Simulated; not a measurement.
# SiIr, PBE: a self-consistent calculation at fixed positions

Program: an electronic-structure code (development build), plane waves with its own PAW datasets. The system is an isolated atom, molecule or cluster in a periodic box.

## Input

Lengths are in Å, energies in eV and positions fractional. Keys for the starting density, mixing and convergence are left out.

```yaml
crystal:
  lattice:
    - [5.641627, 0.0, 0.0]
    - [0.0, 8.775781, 0.0]
    - [0.0, 0.0, 10.503975]
  atoms:
    - { symbol: Si, position: [0.735797, 0.295121, 0.068097] }
    - { symbol: Ir, position: [0.676367, 0.574404, 0.887579] }
kpoints:
  mp_grid: { grid: [1, 1, 1], shift: [0.0, 0.0, 0.0] }
magnetization:
  spin_polarized: false
scf:
  occupations: { method: fermi_dirac }
  lower_state_search: "off"
hamiltonian:
  pseudopotentials: { kind: paw }
  xc: pbe
basis:
  ecutwfc: 420
```

## Result

- Free energy: -12561.0094 eV per cell, -6280.5047 eV per atom (its zero depends on the PAW datasets)
- Energy extrapolated to zero smearing: -12560.8410 eV per cell
- Valence electrons: 21
- k-points at the start of the run: 1
- Spin: not polarised

Electrons near each atom are the smooth valence density's integral over a sphere (radii in Å: Si 1.40, Ir 1.40). The spheres may overlap, only waves up to 11 Å⁻¹ are summed, and the values aren't ionic charges.

| Atom | Electrons |
|---|---|
| Si 1 | 2.47 |
| Ir 2 | 15.31 |

Long-wave Fourier components of the smooth valence density, as its integral over the cell times exp(-iG·r), in electrons:

| h k l | d, Å | Re | Im |
|---|---|---|---|
| 0 0 1 | 10.504 | 15.6 | 9.17 |
| 0 1 0 | 8.776 | -15.3 | 4.07 |
| 0 1 1 | 6.735 | -16.6 | -5.78 |
| 0 1 -1 | 6.735 | -5.75 | 11.2 |
| 1 0 0 | 5.642 | -6.63 | 15.5 |
| 0 0 2 | 5.252 | 3.92 | 12.1 |
| 1 0 1 | 4.970 | -11.8 | 7.64 |
| 1 0 -1 | 4.970 | 2.10 | 15.3 |
| 1 1 0 | 4.746 | 2.20 | -13.9 |
| 1 -1 0 | 4.746 | 8.68 | -8.96 |
| 0 1 2 | 4.507 | -9.60 | -11.5 |
| 0 1 -2 | 4.507 | 4.84 | 11.1 |
| 0 2 0 | 4.388 | 6.30 | -9.36 |
| 1 1 1 | 4.325 | 9.92 | -11.0 |

This state isn't known to be the ground state.
